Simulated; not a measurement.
# Pb2Ni3S2, PBE: a self-consistent calculation at fixed positions

Program: an electronic-structure code (development build), plane waves with its own PAW datasets. The cell is strained, with displaced atoms. It was generated, and needn't be a real material.

## Input

Lengths are in Å, energies in eV and positions fractional. Keys for the starting density, mixing and convergence are left out.

```yaml
crystal:
  lattice:
    - [2.786724, -1.617396, -4.51578]
    - [-0.008106, 3.228863, -4.518644]
    - [2.784686, 1.606859, 4.518258]
  atoms:
    - { symbol: Pb, position: [0.991008, 0.017618, 0.972455] }
    - { symbol: Pb, position: [0.528867, 0.520421, 0.532308] }
    - { symbol: Ni, position: [0.451995, 0.966973, 0.467218] }
    - { symbol: Ni, position: [0.019068, 0.486059, 0.527078] }
    - { symbol: Ni, position: [0.010654, 0.965118, 0.493422] }
    - { symbol: S, position: [0.255935, 0.28929, 0.845755] }
    - { symbol: S, position: [0.691356, 0.694978, 0.118348] }
kpoints:
  mp_grid: { grid: [4, 4, 4], shift: [0.0, 0.5, 0.0] }
magnetization:
  spin_polarized: false
scf:
  occupations: { method: fermi_dirac }
  lower_state_search: "off"
hamiltonian:
  pseudopotentials: { kind: paw }
  xc: pbe
basis:
  ecutwfc: 420
```

## Result

- Free energy: -43137.2181 eV per cell, -6162.4597 eV per atom (its zero depends on the PAW datasets)
- Energy extrapolated to zero smearing: -43137.1562 eV per cell
- Valence electrons: 94
- k-points at the start of the run: 32
- Spin: not polarised

Electrons near each atom are the smooth valence density's integral over a sphere (radii in Å: Pb 1.40, Ni 1.38, S 1.32). The spheres may overlap, only waves up to 11 Å⁻¹ are summed, and the values aren't ionic charges.

| Atom | Electrons |
|---|---|
| Pb 1 | 12.04 |
| Pb 2 | 12.11 |
| Ni 3 | 17.78 |
| Ni 4 | 17.88 |
| Ni 5 | 17.77 |
| S 6 | 5.52 |
| S 7 | 5.35 |

Long-wave Fourier components of the smooth valence density, as its integral over the cell times exp(-iG·r), in electrons:

| h k l | d, Å | Re | Im |
|---|---|---|---|
| 0 1 0 | 4.560 | 12.7 | 5.38 |
| 1 0 0 | 4.554 | 14.8 | -5.49 |
| 0 0 1 | 4.543 | -41.2 | 3.25 |
| 1 1 -1 | 4.518 | 13.0 | 3.74 |
| 0 1 -1 | 3.939 | -3.76 | -0.34 |
| 1 0 -1 | 3.938 | -2.81 | 1.09 |
| 1 1 0 | 3.928 | -1.37 | -9.35 |
| 1 -1 0 | 2.797 | 4.83 | -0.93 |
| 0 1 1 | 2.788 | 4.11 | -11.2 |
| 1 0 1 | 2.786 | 1.47 | 10.3 |
| 1 2 -1 | 2.777 | 3.76 | -3.96 |
| 2 1 -1 | 2.774 | 6.86 | -9.71 |
| 1 1 -2 | 2.773 | 3.33 | -6.43 |
| 1 -1 -1 | 2.382 | 14.8 | 1.17 |

This state isn't known to be the ground state.
